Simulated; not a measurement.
# WB2, PBE with spin-orbit coupling: a self-consistent calculation at fixed positions

Program: an electronic-structure code (development build), plane waves with its own PAW datasets. The cell is strained, with displaced atoms. It was generated, and needn't be a real material.

## Input

Lengths are in Å, energies in eV and positions fractional. Keys for the starting density, mixing and convergence are left out.

```yaml
crystal:
  lattice:
    - [3.028797, -0.013486, 0.004581]
    - [-1.526077, 2.612576, -0.000579]
    - [0.004626, 0.001995, 3.028023]
  atoms:
    - { symbol: W, position: [0.980421, 0.987448, 0.982857], spin: 1, spin_axis: [0.00153, 0.00066, 1.0] }
    - { symbol: B, position: [0.367852, 0.697371, 0.474415] }
    - { symbol: B, position: [0.665555, 0.291935, 0.507039] }
kpoints:
  mp_grid: { grid: [7, 7, 6], shift: [0.5, 0.0, 0.0] }
magnetization:
  noncollinear: true
  spin_orbit: true
scf:
  occupations: { method: fermi_dirac }
hamiltonian:
  pseudopotentials: { kind: paw_fr }
  xc: pbe
basis:
  ecutwfc: 420
```

## Result

- Free energy: -10720.6779 eV per cell, -3573.5593 eV per atom (its zero depends on the PAW datasets)
- Energy extrapolated to zero smearing: -10720.6581 eV per cell
- Valence electrons: 20
- k-points at the start of the run: 294
- Spin: spinor wavefunctions, with every site's spin moment under 0.01 μB

Electrons near each atom are the smooth valence density's integral over a sphere (radii in Å: W 1.40, B 1.15). The spheres may overlap, only waves up to 11 Å⁻¹ are summed, and the values aren't ionic charges.

| Atom | Electrons |
|---|---|
| W 1 | 13.25 |
| B 2 | 3.87 |
| B 3 | 3.87 |

Long-wave Fourier components of the smooth valence density, as its integral over the cell times exp(-iG·r), in electrons:

| h k l | d, Å | Re | Im |
|---|---|---|---|
| 0 0 1 | 3.028 | 4.54 | 0.65 |
| 1 -1 0 | 2.629 | 4.84 | 0.51 |
| 1 0 0 | 2.608 | 4.75 | 0.95 |
| 0 1 0 | 2.606 | 5.54 | 0.47 |
| 1 -1 1 | 1.987 | 4.60 | 0.51 |
| 1 -1 -1 | 1.983 | 4.41 | -0.36 |
| 1 0 1 | 1.980 | 4.30 | 0.84 |
| 0 1 1 | 1.976 | 4.09 | 0.73 |
| 0 1 -1 | 1.974 | 3.89 | -0.11 |
| 1 0 -1 | 1.973 | 4.55 | -0.08 |
| 2 -1 0 | 1.514 | 2.03 | 0.22 |
| 0 0 2 | 1.514 | 1.97 | 0.40 |
| 1 -2 0 | 1.513 | 1.94 | -0.10 |
| 1 1 0 | 1.501 | 1.82 | 0.32 |

This state isn't known to be the ground state.
